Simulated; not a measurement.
# RbDyCs2F6, PBE: a self-consistent calculation at fixed positions

Program: an electronic-structure code (development build), plane waves with its own PAW datasets. The cell is strained, with displaced atoms. It was generated, and needn't be a real material.

## Input

Lengths are in Å, energies in eV and positions fractional. Keys for the starting density, mixing and convergence are left out.

```yaml
crystal:
  lattice:
    - [-0.281105, 4.853082, 4.91557]
    - [4.71729, 0.00954, 4.624925]
    - [4.954206, 4.799352, -0.227375]
  atoms:
    - { symbol: Rb, position: [0.503605, 0.506253, 0.510242] }
    - { symbol: Dy, position: [0.982452, 0.991983, 0.026456] }
    - { symbol: Cs, position: [0.264506, 0.244938, 0.234435] }
    - { symbol: Cs, position: [0.756325, 0.779275, 0.729304] }
    - { symbol: F, position: [0.758957, 0.237961, 0.223041] }
    - { symbol: F, position: [0.218078, 0.769249, 0.208919] }
    - { symbol: F, position: [0.19842, 0.777578, 0.799114] }
    - { symbol: F, position: [0.803532, 0.179019, 0.815413] }
    - { symbol: F, position: [0.245866, 0.223746, 0.758941] }
    - { symbol: F, position: [0.760696, 0.778543, 0.24179] }
kpoints:
  mp_grid: { grid: [3, 4, 3], shift: [0.0, 0.0, 0.0] }
magnetization:
  spin_polarized: false
scf:
  occupations: { method: fermi_dirac }
  lower_state_search: "off"
hamiltonian:
  pseudopotentials: { kind: paw }
  xc: pbe
basis:
  ecutwfc: 420
```

## Result

- Free energy: -30074.5561 eV per cell, -3007.4556 eV per atom (its zero depends on the PAW datasets)
- Energy extrapolated to zero smearing: -30074.1659 eV per cell
- Valence electrons: 89
- k-points at the start of the run: 19
- Spin: not polarised

Electrons near each atom are the smooth valence density's integral over a sphere (radii in Å: Rb 1.40, Dy 1.40, Cs 1.40, F 0.96). The spheres may overlap, only waves up to 11 Å⁻¹ are summed, and the values aren't ionic charges.

| Atom | Electrons |
|---|---|
| Rb 1 | 7.50 |
| Dy 2 | 18.43 |
| Cs 3 | 6.67 |
| Cs 4 | 6.68 |
| F 5 | 6.70 |
| F 6 | 6.73 |
| F 7 | 6.69 |
| F 8 | 6.79 |
| F 9 | 6.67 |
| F 10 | 6.72 |

Long-wave Fourier components of the smooth valence density, as its integral over the cell times exp(-iG·r), in electrons:

| h k l | d, Å | Re | Im |
|---|---|---|---|
| 1 0 0 | 5.882 | 16.3 | 2.03 |
| 0 0 1 | 5.796 | 17.9 | -2.91 |
| 1 1 1 | 5.457 | 17.8 | 0.75 |
| 0 1 0 | 5.441 | 18.8 | 1.51 |
| 0 1 1 | 4.955 | 25.1 | -0.49 |
| 1 1 0 | 4.864 | 24.4 | 6.48 |
| 1 0 1 | 4.821 | 26.8 | 0.09 |
| 1 0 -1 | 3.668 | 16.2 | 0.68 |
| 1 -1 0 | 3.469 | 17.3 | 1.06 |
| 2 1 1 | 3.445 | 16.5 | 2.83 |
| 1 1 2 | 3.442 | 17.6 | -1.91 |
| 0 1 -1 | 3.403 | 16.4 | -0.30 |
| 1 2 1 | 3.303 | 14.4 | 1.96 |
| 1 -1 -1 | 3.076 | 4.77 | 0.60 |

This state isn't known to be the ground state.
